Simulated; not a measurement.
# Sb2Pd2, PBE: a self-consistent calculation at fixed positions

Program: an electronic-structure code (development build), plane waves with its own PAW datasets. The cell is strained, with displaced atoms. It was generated, and needn't be a real material.

## Input

Lengths are in Å, energies in eV and positions fractional. Keys for the starting density, mixing and convergence are left out.

```yaml
crystal:
  lattice:
    - [2.056899, 3.409226, 0.0531]
    - [-2.024296, 3.390402, -0.015261]
    - [0.093787, 0.029972, 5.49961]
  atoms:
    - { symbol: Sb, position: [0.274667, 0.350334, 0.217063] }
    - { symbol: Sb, position: [0.674018, 0.684578, 0.747075] }
    - { symbol: Pd, position: [0.021673, 0.975742, 0.990199] }
    - { symbol: Pd, position: [0.972289, 0.997545, 0.506883] }
kpoints:
  mp_grid: { grid: [5, 5, 4], shift: [0.5, 0.5, 0.5] }
magnetization:
  spin_polarized: false
scf:
  occupations: { method: fermi_dirac }
  lower_state_search: "off"
hamiltonian:
  pseudopotentials: { kind: paw }
  xc: pbe
basis:
  ecutwfc: 420
```

## Result

- Free energy: -26915.4905 eV per cell, -6728.8726 eV per atom (its zero depends on the PAW datasets)
- Energy extrapolated to zero smearing: -26915.4667 eV per cell
- Valence electrons: 66
- k-points at the start of the run: 50
- Spin: not polarised

Electrons near each atom are the smooth valence density's integral over a sphere (radii in Å: Sb 1.40, Pd 1.40). The spheres may overlap, only waves up to 11 Å⁻¹ are summed, and the values aren't ionic charges.

| Atom | Electrons |
|---|---|
| Sb 1 | 13.26 |
| Sb 2 | 13.31 |
| Pd 3 | 17.74 |
| Pd 4 | 17.57 |

Long-wave Fourier components of the smooth valence density, as its integral over the cell times exp(-iG·r), in electrons:

| h k l | d, Å | Re | Im |
|---|---|---|---|
| 0 0 1 | 5.497 | 2.30 | 1.91 |
| 1 0 0 | 3.512 | 19.6 | -0.52 |
| 0 1 0 | 3.484 | 15.9 | 3.26 |
| 1 1 0 | 3.400 | 12.2 | 1.95 |
| 1 0 1 | 3.007 | -16.6 | -7.09 |
| 0 1 -1 | 2.974 | 14.0 | -2.78 |
| 1 0 -1 | 2.914 | 15.9 | -3.97 |
| 0 1 1 | 2.912 | -16.0 | 2.69 |
| 1 1 1 | 2.905 | 11.6 | 1.11 |
| 1 1 -1 | 2.877 | -13.4 | -2.31 |
| 0 0 2 | 2.748 | 5.85 | -3.24 |
| 1 0 2 | 2.202 | 18.4 | 1.21 |
| 0 1 -2 | 2.183 | 24.6 | -1.65 |
| 1 1 2 | 2.149 | 26.0 | 4.76 |

This state isn't known to be the ground state.
